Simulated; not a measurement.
# F2Ge4, r2SCAN: a self-consistent calculation at fixed positions

Program: an electronic-structure code (development build), plane waves with its own PAW datasets. The cell is a known structure type with other elements put in, then strained and with its atoms displaced. It was generated, and needn't be a real material.

## Input

Lengths are in Å, energies in eV and positions fractional. Keys for the starting density, mixing and convergence are left out.

```yaml
crystal:
  lattice:
    - [4.928152, -0.039038, -0.014492]
    - [-2.497884, 4.39415, -0.002048]
    - [-0.018932, -0.01402, 6.65376]
  atoms:
    - { symbol: F, position: [0.315582, 0.660876, 0.231762] }
    - { symbol: F, position: [0.670413, 0.354198, 0.753996] }
    - { symbol: Ge, position: [0.938605, 0.971208, 0.001594] }
    - { symbol: Ge, position: [0.013186, 0.039121, 0.502593] }
    - { symbol: Ge, position: [0.673533, 0.329287, 0.277263] }
    - { symbol: Ge, position: [0.344162, 0.694917, 0.748913] }
kpoints:
  mp_grid: { grid: [4, 4, 3], shift: [0.5, 0.0, 0.0] }
magnetization:
  spin_polarized: false
scf:
  occupations: { method: fermi_dirac }
  lower_state_search: "off"
hamiltonian:
  pseudopotentials: { kind: paw }
  xc: r2scan
basis:
  ecutwfc: 500
```

## Result

- Free energy: -18824.3429 eV per cell, -3137.3905 eV per atom (its zero depends on the PAW datasets)
- Energy extrapolated to zero smearing: -18824.2981 eV per cell
- Valence electrons: 70
- k-points at the start of the run: 24
- Spin: not polarised

Electrons near each atom are the smooth valence density's integral over a sphere (radii in Å: F 0.96, Ge 1.40). The spheres may overlap, only waves up to 11 Å⁻¹ are summed, and the values aren't ionic charges.

| Atom | Electrons |
|---|---|
| F 1 | 6.60 |
| F 2 | 6.60 |
| Ge 3 | 12.26 |
| Ge 4 | 12.34 |
| Ge 5 | 12.21 |
| Ge 6 | 12.21 |

Long-wave Fourier components of the smooth valence density, as its integral over the cell times exp(-iG·r), in electrons:

| h k l | d, Å | Re | Im |
|---|---|---|---|
| 0 0 1 | 6.654 | -1.34 | 0.30 |
| 0 1 0 | 4.374 | 5.70 | 0.34 |
| 1 -1 0 | 4.322 | 3.11 | 3.33 |
| 1 0 0 | 4.265 | 4.58 | 3.68 |
| 0 1 -1 | 3.662 | 9.53 | 5.51 |
| 0 1 1 | 3.648 | -8.43 | 7.41 |
| 1 -1 -1 | 3.630 | 6.94 | 1.70 |
| 1 -1 1 | 3.620 | -5.98 | 2.84 |
| 1 0 -1 | 3.602 | -7.26 | 4.31 |
| 1 0 1 | 3.579 | 6.68 | 1.33 |
| 0 0 2 | 3.327 | -11.0 | 1.69 |
| 0 1 -2 | 2.654 | 26.2 | -0.46 |
| 0 1 2 | 2.643 | 33.9 | -3.02 |
| 1 -1 -2 | 2.640 | 28.2 | 5.03 |

This state isn't known to be the ground state.
